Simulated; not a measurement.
# CaSb2O6, a composed functional: a self-consistent calculation at fixed positions

Program: an electronic-structure code (development build), plane waves with its own PAW datasets. The cell is a slab in vacuum. It was generated, and needn't be a real material.

## Input

Lengths are in Å, energies in eV and positions fractional. Keys for the starting density, mixing and convergence are left out.

```yaml
crystal:
  lattice:
    - [5.335979, 0.0, 0.0]
    - [2.638282, 4.613351, 0.0]
    - [0.0, 0.0, 17.007522]
  atoms:
    - { symbol: Ca, position: [0.02762, 0.966823, 0.169292] }
    - { symbol: Sb, position: [0.667306, 0.665, 0.027414] }
    - { symbol: Sb, position: [0.349553, 0.354689, 0.042771] }
    - { symbol: O, position: [0.365679, 0.022958, 0.257721] }
    - { symbol: O, position: [0.604892, 0.413838, 0.260683] }
    - { symbol: O, position: [0.94402, 0.634021, 0.272903] }
    - { symbol: O, position: [0.409393, 0.599646, 0.097718] }
    - { symbol: O, position: [0.636551, 0.041123, 0.088208] }
    - { symbol: O, position: [0.991149, 0.41149, 0.087538] }
kpoints:
  mp_grid: { grid: [4, 4, 1], shift: [0.0, 0.5, 0.0] }
magnetization:
  spin_polarized: false
scf:
  occupations: { method: fermi_dirac, width: 0.0559 }
  lower_state_search: "off"
hamiltonian:
  pseudopotentials: { kind: paw }
  xc: { exchange: b88, correlation: lyp }
basis:
  ecutwfc: 420
```

## Result

- Free energy: -18226.4331 eV per cell, -2025.1592 eV per atom (its zero depends on the PAW datasets)
- Energy extrapolated to zero smearing: -18226.3606 eV per cell
- Valence electrons: 76
- k-points at the start of the run: 8
- Spin: not polarised

Electrons near each atom are the smooth valence density's integral over a sphere (radii in Å: Ca 1.40, Sb 1.40, O 0.95). The spheres may overlap, only waves up to 11 Å⁻¹ are summed, and the values aren't ionic charges.

| Atom | Electrons |
|---|---|
| Ca 1 | 8.36 |
| Sb 2 | 13.48 |
| Sb 3 | 14.42 |
| O 4 | 5.16 |
| O 5 | 5.12 |
| O 6 | 5.11 |
| O 7 | 5.93 |
| O 8 | 5.83 |
| O 9 | 5.83 |

Long-wave Fourier components of the smooth valence density, as its integral over the cell times exp(-iG·r), in electrons:

| h k l | d, Å | Re | Im |
|---|---|---|---|
| 0 0 1 | 17.008 | 46.4 | -42.5 |
| 0 0 2 | 8.504 | 9.85 | -31.8 |
| 0 0 3 | 5.669 | 13.3 | -15.1 |
| 1 0 0 | 4.632 | -10.7 | 1.94 |
| 0 1 0 | 4.613 | -12.2 | 1.62 |
| 1 1 0 | 4.606 | -6.47 | 1.19 |
| 1 0 1 | 4.469 | -11.0 | 2.16 |
| 1 0 -1 | 4.469 | -10.7 | 0.35 |
| 0 1 1 | 4.452 | -10.7 | 1.74 |
| 0 1 -1 | 4.452 | -11.9 | -1.18 |
| 1 1 1 | 4.446 | -5.34 | 1.35 |
| 1 1 -1 | 4.446 | -6.46 | 2.66 |
| 0 0 4 | 4.252 | 14.7 | -26.9 |
| 1 0 2 | 4.068 | -13.6 | 4.04 |

This state isn't known to be the ground state.
